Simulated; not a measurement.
# PrSbBa2O6, r2SCAN: a self-consistent calculation at fixed positions

Program: an electronic-structure code (development build), plane waves with its own PAW datasets. The cell is a known structure type with other elements put in, at an estimated volume. It was generated, and needn't be a real material.

## Input

Lengths are in Å, energies in eV and positions fractional. Keys for the starting density, mixing and convergence are left out.

```yaml
crystal:
  lattice:
    - [0.0, 4.39642959, 4.39642959]
    - [4.39642959, 0.0, 4.39642959]
    - [4.39642959, 4.39642959, 0.0]
  atoms:
    - { symbol: Pr, position: [0.0, 0.0, 0.0], spin: 2.0 }
    - { symbol: Sb, position: [0.5, 0.5, 0.5] }
    - { symbol: Ba, position: [0.25, 0.25, 0.25] }
    - { symbol: Ba, position: [0.75, 0.75, 0.75] }
    - { symbol: O, position: [0.725182726, 0.274817274, 0.274817274] }
    - { symbol: O, position: [0.274817274, 0.725182726, 0.725182726] }
    - { symbol: O, position: [0.274817274, 0.725182726, 0.274817274] }
    - { symbol: O, position: [0.725182726, 0.274817274, 0.725182726] }
    - { symbol: O, position: [0.274817274, 0.274817274, 0.725182726] }
    - { symbol: O, position: [0.725182726, 0.725182726, 0.274817274] }
kpoints:
  mp_grid: { grid: [4, 4, 4], shift: [0.0, 0.0, 0.0] }
magnetization:
  spin_polarized: true
scf:
  occupations: { method: gaussian, width: 0.0235 }
hamiltonian:
  pseudopotentials: { kind: paw }
  xc: r2scan
basis:
  ecutwfc: 500
```

## Result

- Free energy: -28800.8505 eV per cell, -2880.0851 eV per atom (its zero depends on the PAW datasets)
- Energy extrapolated to zero smearing: -28800.8505 eV per cell
- Valence electrons: 84
- k-points at the start of the run: 36 (the crystal's symmetry wasn't imposed)
- Spin: collinear
- Total spin moment of the cell: about 2.0 μB

Electrons near each atom are the smooth valence density's integral over a sphere (radii in Å: Pr 1.40, Sb 1.40, Ba 1.40, O 0.95). The spheres may overlap, only waves up to 11 Å⁻¹ are summed, and the values aren't ionic charges. The spin moments are the program's own, from other spheres that don't overlap.

| Atom | Electrons | Spin moment, μB |
|---|---|---|
| Pr 1 | 10.41 | 1.93 |
| Sb 2 | 13.98 | 0.00 |
| Ba 3 | 7.29 | 0.00 |
| Ba 4 | 7.29 | 0.00 |
| O 5 | 5.72 | -0.01 |
| O 6 | 5.72 | -0.01 |
| O 7 | 5.72 | -0.01 |
| O 8 | 5.72 | -0.01 |
| O 9 | 5.72 | -0.01 |
| O 10 | 5.72 | -0.01 |

Long-wave Fourier components of the smooth valence density, as its integral over the cell times exp(-iG·r), in electrons:

| h k l | d, Å | Re | Im |
|---|---|---|---|
| 0 0 1 | 5.077 | -7.79 | 0.00 |
| 0 1 0 | 5.077 | -7.79 | 0.00 |
| 1 0 0 | 5.077 | -7.78 | 0.00 |
| 1 1 1 | 5.077 | -7.79 | 0.00 |
| 0 1 1 | 4.396 | 19.4 | 0.00 |
| 1 0 1 | 4.396 | 19.4 | 0.00 |
| 1 1 0 | 4.396 | 19.4 | 0.00 |
| 1 2 1 | 3.109 | 13.6 | 0.00 |
| 2 1 1 | 3.109 | 13.6 | 0.00 |
| 0 1 -1 | 3.109 | 13.6 | 0.00 |
| 1 0 -1 | 3.109 | 13.6 | 0.00 |
| 1 1 2 | 3.109 | 13.6 | 0.00 |
| 1 -1 0 | 3.109 | 13.6 | 0.00 |
| 0 1 2 | 2.651 | -2.00 | 0.00 |

This state isn't known to be the ground state. An open f shell has many self-consistent states, and a run often ends in a higher one.
